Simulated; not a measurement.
# In8Sm2, a composed functional: a self-consistent calculation at fixed positions

Program: an electronic-structure code (development build), plane waves with its own PAW datasets. The cell is a known structure type with other elements put in, at an estimated volume. It was generated, and needn't be a real material.

## Input

Lengths are in Å, energies in eV and positions fractional. Keys for the starting density, mixing and convergence are left out.

```yaml
crystal:
  lattice:
    - [0.0, 5.05470119, 0.0]
    - [5.91218609, -2.52735009, 0.0]
    - [-1.84745919, 2.52735009, -8.8945296]
  atoms:
    - { symbol: In, position: [0.1536, 0.9606, 0.6534] }
    - { symbol: In, position: [0.8464, 0.0394, 0.3466] }
    - { symbol: In, position: [0.4227, 0.2696, 0.4242] }
    - { symbol: In, position: [0.5773, 0.7304, 0.5758] }
    - { symbol: In, position: [0.4382, 0.773, 0.8966] }
    - { symbol: In, position: [0.5618, 0.227, 0.1034] }
    - { symbol: Sm, position: [0.1651, 0.6234, 0.2932] }
    - { symbol: Sm, position: [0.8349, 0.3766, 0.7068] }
    - { symbol: In, position: [0.1546, 0.2579, 0.9487] }
    - { symbol: In, position: [0.8454, 0.7421, 0.0513] }
kpoints:
  mp_grid: { grid: [4, 3, 2], shift: [0.0, 0.5, 0.5] }
magnetization:
  spin_polarized: false
scf:
  occupations: { method: fermi_dirac }
  lower_state_search: "off"
hamiltonian:
  pseudopotentials: { kind: paw }
  xc:
    exchange: { pbe: { weight: 1.0, kappa: 0.535, mu: 0.2506 } }
    correlation: { pbe: { weight: 1.0, beta: 0.0725 } }
basis:
  ecutwfc: 420
```

## Result

- Free energy: -61410.0690 eV per cell, -6141.0069 eV per atom (its zero depends on the PAW datasets)
- Energy extrapolated to zero smearing: -61409.2029 eV per cell
- Valence electrons: 136
- k-points at the start of the run: 12
- Spin: not polarised

Electrons near each atom are the smooth valence density's integral over a sphere (radii in Å: In 1.40, Sm 1.40). The spheres may overlap, only waves up to 11 Å⁻¹ are summed, and the values aren't ionic charges.

| Atom | Electrons |
|---|---|
| In 1 | 11.52 |
| In 2 | 11.52 |
| In 3 | 11.58 |
| In 4 | 11.58 |
| In 5 | 11.50 |
| In 6 | 11.50 |
| Sm 7 | 13.65 |
| Sm 8 | 13.65 |
| In 9 | 11.50 |
| In 10 | 11.50 |

Long-wave Fourier components of the smooth valence density, as its integral over the cell times exp(-iG·r), in electrons:

| h k l | d, Å | Re | Im |
|---|---|---|---|
| 0 0 1 | 8.895 | -0.96 | 0.00 |
| 0 1 0 | 5.789 | 1.94 | 0.00 |
| 0 1 -1 | 5.377 | -0.20 | 0.00 |
| 1 0 0 | 4.575 | -1.57 | 0.00 |
| 1 -1 1 | 4.575 | -1.57 | 0.00 |
| 0 1 1 | 4.455 | -5.94 | 0.00 |
| 0 0 2 | 4.447 | 5.81 | 0.00 |
| 1 0 1 | 4.396 | 1.57 | 0.00 |
| 1 -1 0 | 4.396 | 1.56 | 0.00 |
| 0 1 -2 | 3.934 | 0.71 | 0.00 |
| 1 0 -1 | 3.804 | 2.01 | 0.00 |
| 1 -1 2 | 3.804 | 2.00 | 0.00 |
| 1 0 2 | 3.514 | -0.48 | 0.00 |
| 1 -1 -1 | 3.514 | -0.48 | 0.00 |

This state isn't known to be the ground state.
